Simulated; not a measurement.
# Br4Cu4Se4Hg4, PBE: a self-consistent calculation at fixed positions

Program: an electronic-structure code (development build), plane waves with its own PAW datasets. The cell is a slab in vacuum. It was generated, and needn't be a real material.

## Input

Lengths are in Å, energies in eV and positions fractional. Keys for the starting density, mixing and convergence are left out.

```yaml
crystal:
  lattice:
    - [9.291972, 0.0, 0.0]
    - [0.228001, 10.116011, 0.0]
    - [0.0, 0.0, 18.87817463]
  atoms:
    - { symbol: Br, position: [0.433375, 0.252904, 0.55125431] }
    - { symbol: Br, position: [0.550365, 0.782939, 0.55255043] }
    - { symbol: Cu, position: [0.216, 0.095139, 0.56368044] }
    - { symbol: Cu, position: [0.183555, 0.403994, 0.55369525] }
    - { symbol: Cu, position: [0.760546, 0.589472, 0.57179755] }
    - { symbol: Cu, position: [0.776355, 0.911729, 0.55378381] }
    - { symbol: Br, position: [0.026057, 0.241616, 0.5515984] }
    - { symbol: Br, position: [0.933156, 0.716417, 0.55463067] }
    - { symbol: Se, position: [0.751124, 0.007661, 0.4421747] }
    - { symbol: Se, position: [0.749156, 0.477843, 0.44038043] }
    - { symbol: Se, position: [0.220446, 0.516385, 0.4310779] }
    - { symbol: Se, position: [0.239888, 0.979792, 0.42827626] }
    - { symbol: Hg, position: [0.756492, 0.2456, 0.44793112] }
    - { symbol: Hg, position: [0.194662, 0.754198, 0.43623101] }
    - { symbol: Hg, position: [0.489627, 0.001289, 0.44050497] }
    - { symbol: Hg, position: [0.515793, 0.499225, 0.42820246] }
kpoints:
  mp_grid: { grid: [2, 2, 1], shift: [0.0, 0.0, 0.0] }
magnetization:
  spin_polarized: false
scf:
  occupations: { method: fermi_dirac }
hamiltonian:
  pseudopotentials: { kind: paw }
  xc: pbe
basis:
  ecutwfc: 420
```

## Result

- Free energy: -114762.4530 eV per cell, -7172.6533 eV per atom (its zero depends on the PAW datasets)
- Energy extrapolated to zero smearing: -114762.4503 eV per cell
- Valence electrons: 248
- k-points at the start of the run: 4
- Spin: not polarised

Electrons near each atom are the smooth valence density's integral over a sphere (radii in Å: Br 1.40, Cu 1.40, Se 1.40, Hg 1.40). The spheres may overlap, only waves up to 11 Å⁻¹ are summed, and the values aren't ionic charges.

| Atom | Electrons |
|---|---|
| Br 1 | 6.04 |
| Br 2 | 6.08 |
| Cu 3 | 18.25 |
| Cu 4 | 18.34 |
| Cu 5 | 18.46 |
| Cu 6 | 18.41 |
| Br 7 | 6.22 |
| Br 8 | 6.31 |
| Se 9 | 15.19 |
| Se 10 | 15.41 |
| Se 11 | 14.99 |
| Se 12 | 15.23 |
| Hg 13 | 18.71 |
| Hg 14 | 18.71 |
| Hg 15 | 18.70 |
| Hg 16 | 18.72 |

Long-wave Fourier components of the smooth valence density, as the integral over the cell of the density times exp(-iG·r), in electrons:

| h k l | d, Å | Re | Im |
|---|---|---|---|
| 0 0 1 | 18.878 | -227 | -17.8 |
| 0 1 0 | 10.116 | 1.48 | -1.16 |
| 0 0 2 | 9.439 | 169 | 30.5 |
| 1 0 0 | 9.290 | -10.8 | 4.61 |
| 0 1 1 | 8.916 | -0.67 | 2.14 |
| 0 1 -1 | 8.916 | -3.80 | 1.71 |
| 1 0 1 | 8.335 | 5.17 | 10.9 |
| 1 0 -1 | 8.335 | 13.6 | -21.2 |
| 1 1 0 | 6.920 | -9.29 | -2.81 |
| 0 1 2 | 6.901 | 1.49 | -4.11 |
| 0 1 -2 | 6.901 | 6.74 | -3.62 |
| 1 -1 0 | 6.767 | -0.20 | -5.39 |
| 1 0 2 | 6.621 | 0.57 | -22.1 |
| 1 0 -2 | 6.621 | -11.9 | 35.0 |

This state isn't known to be the ground state.
